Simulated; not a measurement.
# NaBa2CuO6, PBE: a self-consistent calculation at fixed positions

Program: an electronic-structure code (development build), plane waves with its own PAW datasets. The cell is a known structure type with other elements put in, at an estimated volume. It was generated, and needn't be a real material.

## Input

Lengths are in Å, energies in eV and positions fractional. Keys for the starting density, mixing and convergence are left out.

```yaml
crystal:
  lattice:
    - [0.0, 4.087738, 4.087738]
    - [4.087738, 0.0, 4.087738]
    - [4.087738, 4.087738, 0.0]
  atoms:
    - { symbol: Na, position: [0.5, 0.5, 0.5] }
    - { symbol: Ba, position: [0.25, 0.25, 0.25] }
    - { symbol: Ba, position: [0.75, 0.75, 0.75] }
    - { symbol: Cu, position: [0.0, 0.0, 0.0] }
    - { symbol: O, position: [0.776, 0.224, 0.224] }
    - { symbol: O, position: [0.224, 0.776, 0.224] }
    - { symbol: O, position: [0.224, 0.776, 0.776] }
    - { symbol: O, position: [0.776, 0.224, 0.776] }
    - { symbol: O, position: [0.224, 0.224, 0.776] }
    - { symbol: O, position: [0.776, 0.776, 0.224] }
kpoints:
  mp_grid: { grid: [4, 4, 4], shift: [0.0, 0.0, 0.0] }
magnetization:
  spin_polarized: false
scf:
  occupations: { method: fermi_dirac }
  lower_state_search: "off"
hamiltonian:
  pseudopotentials: { kind: paw }
  xc: pbe
basis:
  ecutwfc: 420
```

## Result

- Free energy: -23413.1747 eV per cell, -2341.3175 eV per atom (its zero depends on the PAW datasets)
- Energy extrapolated to zero smearing: -23413.0140 eV per cell
- Valence electrons: 84
- k-points at the start of the run: 8
- Spin: not polarised

Electrons near each atom are the smooth valence density's integral over a sphere (radii in Å: Na 1.40, Ba 1.40, Cu 1.40, O 0.95). The spheres may overlap, only waves up to 11 Å⁻¹ are summed, and the values aren't ionic charges.

| Atom | Electrons |
|---|---|
| Na 1 | 8.63 |
| Ba 2 | 7.38 |
| Ba 3 | 7.38 |
| Cu 4 | 20.72 |
| O 5 | 5.53 |
| O 6 | 5.53 |
| O 7 | 5.53 |
| O 8 | 5.53 |
| O 9 | 5.53 |
| O 10 | 5.53 |

Long-wave Fourier components of the smooth valence density, as its integral over the cell times exp(-iG·r), in electrons:

| h k l | d, Å | Re | Im |
|---|---|---|---|
| 0 0 1 | 4.720 | 14.1 | 0.00 |
| 0 1 0 | 4.720 | 14.1 | 0.00 |
| 1 0 0 | 4.720 | 14.1 | 0.00 |
| 1 1 1 | 4.720 | 14.1 | 0.00 |
| 0 1 1 | 4.088 | 23.5 | 0.00 |
| 1 0 1 | 4.088 | 23.5 | 0.00 |
| 1 1 0 | 4.088 | 23.5 | 0.00 |
| 1 2 1 | 2.890 | 19.1 | 0.00 |
| 2 1 1 | 2.890 | 19.1 | 0.00 |
| 0 1 -1 | 2.890 | 19.1 | 0.00 |
| 1 0 -1 | 2.890 | 19.1 | 0.00 |
| 1 1 2 | 2.890 | 19.1 | 0.00 |
| 1 -1 0 | 2.890 | 19.1 | 0.00 |
| 0 1 2 | 2.465 | 5.67 | 0.00 |

This state isn't known to be the ground state.
